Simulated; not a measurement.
# CH4, PBE: a self-consistent calculation at fixed positions

Program: an electronic-structure code (development build), plane waves with its own PAW datasets. The system is an isolated atom, molecule or cluster in a periodic box.

## Input

Lengths are in Å, energies in eV and positions fractional. Keys for the starting density, mixing and convergence are left out.

```yaml
crystal:
  lattice:
    - [13.202323, 0.0, 0.0]
    - [0.0, 13.440676, 0.0]
    - [0.0, 0.0, 13.271852]
  atoms:
    - { symbol: C, position: [0.478927736, 0.492678282, 0.479553753] }
    - { symbol: H, position: [0.448210622, 0.564063533, 0.456070755] }
    - { symbol: H, position: [0.443806823, 0.435936467, 0.441481796] }
    - { symbol: H, position: [0.556193177, 0.491440169, 0.468764343] }
    - { symbol: H, position: [0.463750458, 0.485081497, 0.558518204] }
kpoints:
  mp_grid: { grid: [1, 1, 1], shift: [0.0, 0.0, 0.0] }
magnetization:
  spin_polarized: false
scf:
  occupations: { method: cold, width: 0.0493 }
  lower_state_search: "off"
hamiltonian:
  pseudopotentials: { kind: paw }
  xc: pbe
basis:
  ecutwfc: 420
```

## Result

- Free energy: -315.5276 eV per cell, -63.1055 eV per atom (its zero depends on the PAW datasets)
- Energy extrapolated to zero smearing: -315.5276 eV per cell
- Valence electrons: 8
- k-points at the start of the run: 1
- Spin: not polarised

Electrons near each atom are the smooth valence density's integral over a sphere (radii in Å: C 1.06, H 0.66). The spheres may overlap, only waves up to 11 Å⁻¹ are summed, and the values aren't ionic charges.

| Atom | Electrons |
|---|---|
| C 1 | 4.77 |
| H 2 | 0.87 |
| H 3 | 0.96 |
| H 4 | 0.95 |
| H 5 | 0.90 |

Long-wave Fourier components of the smooth valence density, as its integral over the cell times exp(-iG·r), in electrons:

| h k l | d, Å | Re | Im |
|---|---|---|---|
| 0 1 0 | 13.441 | -7.65 | -0.32 |
| 0 0 1 | 13.272 | -7.59 | -0.95 |
| 1 0 0 | 13.202 | -7.58 | -1.05 |
| 0 1 1 | 9.444 | 7.23 | 1.19 |
| 0 1 -1 | 9.444 | 7.29 | -0.59 |
| 1 1 0 | 9.419 | 7.22 | 1.28 |
| 1 -1 0 | 9.419 | 7.28 | 0.67 |
| 1 0 1 | 9.360 | 7.07 | 1.87 |
| 1 0 -1 | 9.360 | 7.31 | 0.08 |
| 1 1 1 | 7.681 | -6.72 | -2.02 |
| 1 1 -1 | 7.681 | -6.99 | -0.36 |
| 1 -1 1 | 7.681 | -6.84 | -1.47 |
| 1 -1 -1 | 7.681 | -6.99 | 0.21 |
| 0 2 0 | 6.720 | 6.69 | 0.60 |

This state isn't known to be the ground state.
